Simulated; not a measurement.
# Cr3Si2Tb2, PBE +U: a self-consistent calculation at fixed positions

Program: an electronic-structure code (development build), plane waves with its own PAW datasets. The cell is a known structure type with other elements put in, at an estimated volume. It was generated, and needn't be a real material.

## Input

Lengths are in Å, energies in eV and positions fractional. Keys for the starting density, mixing and convergence are left out.

```yaml
crystal:
  lattice:
    - [0.0, 3.94212865, 0.0]
    - [4.96883676, -1.97106383, 0.0]
    - [1.24205776, 0.0, -6.32499707]
  atoms:
    - { symbol: Cr, position: [0.0, 0.0, 0.0], spin: 3.0 }
    - { symbol: Cr, position: [0.306, 0.612, 0.8662], spin: 3.0 }
    - { symbol: Cr, position: [0.694, 0.388, 0.1338], spin: 3.0 }
    - { symbol: Si, position: [0.0931, 0.1862, 0.3596] }
    - { symbol: Si, position: [0.9069, 0.8138, 0.6404] }
    - { symbol: Tb, position: [0.61976, 0.23952, 0.67775], spin: 6.0 }
    - { symbol: Tb, position: [0.38024, 0.76048, 0.32225], spin: 6.0 }
kpoints:
  mp_grid: { grid: [5, 4, 3], shift: [0.5, 0.5, 0.5] }
magnetization:
  spin_polarized: true
scf:
  occupations: { method: fermi_dirac }
hamiltonian:
  pseudopotentials: { kind: paw }
  xc: pbe
  hubbard:
    projectors: all-electron-ortho-atomic
    sites:
      - { species: Cr, l: d, u_eff: 1.8 }
      - { species: Tb, l: f, u_eff: 4.33 }
basis:
  ecutwfc: 420
```

## Result

- Free energy: -31288.8923 eV per cell, -4469.8418 eV per atom (its zero depends on the PAW datasets)
- Energy extrapolated to zero smearing: -31288.8162 eV per cell
- Valence electrons: 88
- k-points at the start of the run: 30 (the crystal's symmetry wasn't imposed)
- Spin: collinear
- Total spin moment of the cell: about 8.8 μB

Electrons near each atom are the smooth valence density's integral over a sphere (radii in Å: Cr 1.40, Si 1.40, Tb 1.40). The spheres may overlap, only waves up to 11 Å⁻¹ are summed, and the values aren't ionic charges. The spin moments are the program's own, from other spheres that don't overlap.

| Atom | Electrons | Spin moment, μB |
|---|---|---|
| Cr 1 | 13.22 | -3.46 |
| Cr 2 | 13.26 | 3.40 |
| Cr 3 | 13.27 | -3.35 |
| Si 4 | 3.71 | 0.05 |
| Si 5 | 3.72 | -0.03 |
| Tb 6 | 16.91 | 6.09 |
| Tb 7 | 16.92 | 6.06 |

Long-wave Fourier components of the smooth valence density, as its integral over the cell times exp(-iG·r), in electrons:

| h k l | d, Å | Re | Im |
|---|---|---|---|
| 0 0 1 | 6.325 | 11.0 | 0.00 |
| 0 1 0 | 4.876 | -2.24 | 0.00 |
| 0 1 1 | 4.281 | 9.63 | 0.00 |
| 1 0 0 | 3.655 | -13.1 | -0.01 |
| 1 -1 0 | 3.655 | -13.1 | 0.01 |
| 0 1 -1 | 3.545 | -12.6 | -0.02 |
| 1 0 1 | 3.268 | 9.33 | 0.01 |
| 1 -1 -1 | 3.268 | 9.33 | -0.01 |
| 0 0 2 | 3.163 | -7.60 | 0.02 |
| 1 0 -1 | 3.070 | 13.4 | -0.04 |
| 1 -1 1 | 3.070 | 13.4 | 0.04 |
| 0 1 2 | 2.923 | -18.0 | 0.04 |
| 1 1 0 | 2.508 | 34.7 | -0.02 |
| 1 -2 0 | 2.508 | 34.7 | 0.02 |

This state isn't known to be the ground state. An open f shell has many self-consistent states, and a run often ends in a higher one.
